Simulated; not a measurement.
# Te4Au2I2, PBE: a self-consistent calculation at fixed positions

Program: an electronic-structure code (development build), plane waves with its own PAW datasets. The cell is strained, with displaced atoms. It was generated, and needn't be a real material.

## Input

Lengths are in Å, energies in eV and positions fractional. Keys for the starting density, mixing and convergence are left out.

```yaml
crystal:
  lattice:
    - [4.041532, 0.022347, 0.002641]
    - [0.069306, 12.525223, 0.025334]
    - [0.003087, 0.009548, 4.695871]
  atoms:
    - { symbol: Te, position: [0.537268, 0.070799, 0.162298] }
    - { symbol: Te, position: [0.466769, 0.428974, 0.215477] }
    - { symbol: Te, position: [0.502147, 0.924737, 0.819581] }
    - { symbol: Te, position: [0.50454, 0.597532, 0.817644] }
    - { symbol: Au, position: [0.008783, 0.005617, 0.501865] }
    - { symbol: Au, position: [0.011587, 0.498911, 0.479909] }
    - { symbol: I, position: [0.998013, 0.236862, 0.73799] }
    - { symbol: I, position: [0.997557, 0.753473, 0.233493] }
kpoints:
  mp_grid: { grid: [5, 2, 4], shift: [0.5, 0.0, 0.5] }
magnetization:
  spin_polarized: false
scf:
  occupations: { method: fermi_dirac }
  lower_state_search: "off"
hamiltonian:
  pseudopotentials: { kind: paw }
  xc: pbe
basis:
  ecutwfc: 420
```

## Result

- Free energy: -69243.5894 eV per cell, -8655.4487 eV per atom (its zero depends on the PAW datasets)
- Energy extrapolated to zero smearing: -69243.5617 eV per cell
- Valence electrons: 136
- k-points at the start of the run: 20
- Spin: not polarised

Electrons near each atom are the smooth valence density's integral over a sphere (radii in Å: Te 1.40, Au 1.40, I 1.40). The spheres may overlap, only waves up to 11 Å⁻¹ are summed, and the values aren't ionic charges.

| Atom | Electrons |
|---|---|
| Te 1 | 14.23 |
| Te 2 | 14.19 |
| Te 3 | 14.23 |
| Te 4 | 13.97 |
| Au 5 | 17.95 |
| Au 6 | 18.02 |
| I 7 | 15.06 |
| I 8 | 15.06 |

Long-wave Fourier components of the smooth valence density, as its integral over the cell times exp(-iG·r), in electrons:

| h k l | d, Å | Re | Im |
|---|---|---|---|
| 0 1 0 | 12.525 | 2.83 | 1.85 |
| 0 2 0 | 6.262 | 34.0 | -4.51 |
| 0 0 1 | 4.696 | -10.6 | -1.85 |
| 0 1 1 | 4.403 | 8.91 | 9.23 |
| 0 1 -1 | 4.391 | -1.59 | -0.64 |
| 0 3 0 | 4.175 | 0.88 | -2.04 |
| 1 0 0 | 4.041 | 8.23 | -0.73 |
| 1 1 0 | 3.859 | 0.29 | 1.93 |
| 1 -1 0 | 3.834 | 0.70 | 7.21 |
| 0 2 1 | 3.764 | -13.5 | -7.03 |
| 0 2 -1 | 3.750 | -23.3 | 2.77 |
| 1 2 0 | 3.413 | -15.1 | -2.45 |
| 1 -2 0 | 3.379 | -22.1 | -0.80 |
| 0 4 0 | 3.131 | 30.1 | 4.13 |

This state isn't known to be the ground state.
